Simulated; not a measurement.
# Cd2Cu2Bi8, r2SCAN: a self-consistent calculation at fixed positions

Program: an electronic-structure code (development build), plane waves with its own PAW datasets. The cell is a known structure type with other elements put in, at an estimated volume. It was generated, and needn't be a real material.

## Input

Lengths are in Å, energies in eV and positions fractional. Keys for the starting density, mixing and convergence are left out.

```yaml
crystal:
  lattice:
    - [0.0, 6.77075, 0.0]
    - [6.77075, 0.0, 0.0]
    - [3.385375, 3.385375, -6.557258]
  atoms:
    - { symbol: Cd, position: [0.25, 0.25, 0.5] }
    - { symbol: Cd, position: [0.75, 0.75, 0.5] }
    - { symbol: Cu, position: [0.5, 0.0, 0.0] }
    - { symbol: Cu, position: [0.0, 0.5, 0.0] }
    - { symbol: Bi, position: [0.8101, 0.3101, 0.746] }
    - { symbol: Bi, position: [0.3101, 0.4439, 0.746] }
    - { symbol: Bi, position: [0.4439, 0.9439, 0.746] }
    - { symbol: Bi, position: [0.9439, 0.8101, 0.746] }
    - { symbol: Bi, position: [0.6899, 0.5561, 0.254] }
    - { symbol: Bi, position: [0.1899, 0.6899, 0.254] }
    - { symbol: Bi, position: [0.0561, 0.1899, 0.254] }
    - { symbol: Bi, position: [0.5561, 0.0561, 0.254] }
kpoints:
  mp_grid: { grid: [3, 3, 3], shift: [0.0, 0.0, 0.5] }
magnetization:
  spin_polarized: false
scf:
  occupations: { method: fermi_dirac }
  lower_state_search: "off"
hamiltonian:
  pseudopotentials: { kind: paw }
  xc: r2scan
basis:
  ecutwfc: 500
```

## Result

- Free energy: -129081.3940 eV per cell, -10756.7828 eV per atom (its zero depends on the PAW datasets)
- Energy extrapolated to zero smearing: -129081.2845 eV per cell
- Valence electrons: 198
- k-points at the start of the run: 6
- Spin: not polarised

Electrons near each atom are the smooth valence density's integral over a sphere (radii in Å: Cd 1.40, Cu 1.40, Bi 1.40). The spheres may overlap, only waves up to 11 Å⁻¹ are summed, and the values aren't ionic charges.

| Atom | Electrons |
|---|---|
| Cd 1 | 18.94 |
| Cd 2 | 18.94 |
| Cu 3 | 19.14 |
| Cu 4 | 19.14 |
| Bi 5 | 12.93 |
| Bi 6 | 12.93 |
| Bi 7 | 12.93 |
| Bi 8 | 12.93 |
| Bi 9 | 12.93 |
| Bi 10 | 12.93 |
| Bi 11 | 12.93 |
| Bi 12 | 12.93 |

Long-wave Fourier components of the smooth valence density, as its integral over the cell times exp(-iG·r), in electrons:

| h k l | d, Å | Re | Im |
|---|---|---|---|
| 0 0 1 | 6.557 | -3.21 | 0.00 |
| 1 1 1 | 4.788 | -15.4 | 0.00 |
| 1 -1 0 | 4.788 | -15.4 | 0.00 |
| 1 1 0 | 3.867 | -62.8 | 0.00 |
| 1 1 2 | 3.867 | -62.8 | 0.00 |
| 1 -1 1 | 3.867 | -62.8 | 0.00 |
| 1 -1 -1 | 3.867 | -62.8 | 0.00 |
| 0 2 1 | 3.385 | 12.2 | 0.00 |
| 2 0 1 | 3.385 | 12.2 | 0.00 |
| 0 0 2 | 3.279 | -10.3 | 0.00 |
| 0 2 0 | 3.008 | 3.39 | 0.00 |
| 0 2 2 | 3.008 | 3.39 | 0.00 |
| 2 0 0 | 3.008 | 3.39 | 0.00 |
| 2 0 2 | 3.008 | 3.39 | 0.00 |

This state isn't known to be the ground state.
